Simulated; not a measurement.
# EuF2, PBE with on-site exact exchange: a self-consistent calculation at fixed positions

Program: an electronic-structure code (development build), plane waves with its own PAW datasets. The cell is strained, with displaced atoms. It was generated, and needn't be a real material.

## Input

Lengths are in Å, energies in eV and positions fractional. Keys for the starting density, mixing and convergence are left out.

```yaml
crystal:
  lattice:
    - [-0.015329, 2.955616, 2.861564]
    - [2.691793, 0.013139, 2.833096]
    - [2.708951, 2.944306, -0.004019]
  atoms:
    - { symbol: Eu, position: [0.89053, 0.13449, 0.071324], spin: 7.0 }
    - { symbol: F, position: [0.265974, 0.273122, 0.232583] }
    - { symbol: F, position: [0.769738, 0.732715, 0.793349] }
kpoints:
  mp_grid: { grid: [6, 6, 6], shift: [0.0, 0.5, 0.0] }
magnetization:
  spin_polarized: true
scf:
  occupations: { method: gaussian, width: 0.1634 }
hamiltonian:
  pseudopotentials: { kind: paw }
  xc: pbe
  hubbard:
    projectors: all-electron-ortho-atomic
    sites: [{ species: Eu, l: f, exx: { coeff: 0.18 } }]
basis:
  ecutwfc: 420
```

## Result

- Free energy: -10378.3726 eV per cell, -3459.4575 eV per atom (its zero depends on the PAW datasets)
- Energy extrapolated to zero smearing: -10378.3708 eV per cell
- Valence electrons: 31
- k-points at the start of the run: 108
- Spin: collinear
- Total spin moment of the cell: about 7.0 μB

Electrons near each atom are the smooth valence density's integral over a sphere (radii in Å: Eu 1.40, F 0.96). The spheres may overlap, only waves up to 11 Å⁻¹ are summed, and the values aren't ionic charges. The spin moments are the program's own, from other spheres that don't overlap.

| Atom | Electrons | Spin moment, μB |
|---|---|---|
| Eu 1 | 15.22 | 6.32 |
| F 2 | 6.77 | 0.00 |
| F 3 | 6.81 | -0.01 |

Eigenvalues of the Hubbard occupation matrices (spin up; spin down):

- Eu 1 4f: 0.93 0.98 0.98 0.99 0.99 0.99 1.00; 0.00 0.00 0.00 0.00 0.01 0.01 0.01

Long-wave Fourier components of the smooth valence density, as its integral over the cell times exp(-iG·r), in electrons:

| h k l | d, Å | Re | Im |
|---|---|---|---|
| 1 0 0 | 3.287 | 8.38 | 6.70 |
| 0 0 1 | 3.271 | 11.7 | -4.80 |
| 1 1 1 | 3.262 | 7.85 | -5.82 |
| 0 1 0 | 3.244 | 5.55 | -7.81 |
| 1 0 1 | 2.943 | -1.11 | 4.33 |
| 1 1 0 | 2.849 | -1.31 | -0.06 |
| 0 1 1 | 2.708 | -7.83 | -7.63 |
| 2 1 1 | 2.056 | 14.1 | -2.11 |
| 0 1 -1 | 2.038 | 13.5 | -1.88 |
| 1 1 2 | 1.994 | 10.4 | -7.50 |
| 1 -1 0 | 1.992 | 8.15 | 5.26 |
| 1 0 -1 | 1.974 | 10.3 | 5.16 |
| 1 2 1 | 1.951 | 8.31 | -7.54 |
| 2 0 1 | 1.761 | 1.53 | 4.25 |

This state isn't known to be the ground state.
